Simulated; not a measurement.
# PtCs2Cl6, r2SCAN: a self-consistent calculation at fixed positions

Program: an electronic-structure code (development build), plane waves with its own PAW datasets. The cell is disordered. It was generated, and needn't be a real material.

## Input

Lengths are in Å, energies in eV and positions fractional. Keys for the starting density, mixing and convergence are left out.

```yaml
crystal:
  lattice:
    - [5.597227, -0.619323, -0.32206]
    - [-0.337342, 8.200768, 0.713346]
    - [0.611246, 0.182876, 5.3207]
  atoms:
    - { symbol: Pt, position: [0.237698, 0.886191, 0.020804] }
    - { symbol: Cs, position: [0.31736, 0.373952, 0.259326] }
    - { symbol: Cs, position: [0.877382, 0.587687, 0.728818] }
    - { symbol: Cl, position: [0.978057, 0.173941, 0.755059] }
    - { symbol: Cl, position: [0.785361, 0.804144, 0.195849] }
    - { symbol: Cl, position: [0.449007, 0.172769, 0.787884] }
    - { symbol: Cl, position: [0.670122, 0.941616, 0.719446] }
    - { symbol: Cl, position: [0.413574, 0.792863, 0.447197] }
    - { symbol: Cl, position: [0.834292, 0.089101, 0.273963] }
kpoints:
  mp_grid: { grid: [3, 3, 4], shift: [0.0, 0.5, 0.5] }
magnetization:
  spin_polarized: false
scf:
  occupations: { method: fermi_dirac }
  lower_state_search: "off"
hamiltonian:
  pseudopotentials: { kind: paw }
  xc: r2scan
basis:
  ecutwfc: 500
```

## Result

- Free energy: -30410.9126 eV per cell, -3378.9903 eV per atom (its zero depends on the PAW datasets)
- Energy extrapolated to zero smearing: -30410.7793 eV per cell
- Valence electrons: 78
- k-points at the start of the run: 18
- Spin: not polarised

Electrons near each atom are the smooth valence density's integral over a sphere (radii in Å: Pt 1.40, Cs 1.40, Cl 1.28). The spheres may overlap, only waves up to 11 Å⁻¹ are summed, and the values aren't ionic charges.

| Atom | Electrons |
|---|---|
| Pt 1 | 16.61 |
| Cs 2 | 6.69 |
| Cs 3 | 6.70 |
| Cl 4 | 6.14 |
| Cl 5 | 6.24 |
| Cl 6 | 6.21 |
| Cl 7 | 6.19 |
| Cl 8 | 6.20 |
| Cl 9 | 6.18 |

Long-wave Fourier components of the smooth valence density, as the integral over the cell of the density times exp(-iG·r), in electrons:

| h k l | d, Å | Re | Im |
|---|---|---|---|
| 0 1 0 | 8.075 | 22.2 | 9.20 |
| 1 0 0 | 5.558 | -0.07 | -5.13 |
| 0 0 1 | 5.309 | 10.0 | 1.83 |
| 1 -1 0 | 4.971 | -3.33 | -0.59 |
| 0 1 1 | 4.715 | 15.4 | 5.73 |
| 1 1 0 | 4.266 | 0.37 | -3.37 |
| 0 1 -1 | 4.202 | 4.09 | 4.08 |
| 0 2 0 | 4.038 | -4.19 | 10.1 |
| 1 0 1 | 3.985 | -0.80 | -10.1 |
| 1 0 -1 | 3.708 | 8.08 | -11.7 |
| 1 -1 -1 | 3.652 | -8.94 | -7.98 |
| 1 -1 1 | 3.606 | 2.60 | -21.1 |
| 1 -2 0 | 3.552 | -14.0 | 10.8 |
| 1 1 1 | 3.542 | 10.6 | -12.4 |

This state isn't known to be the ground state.
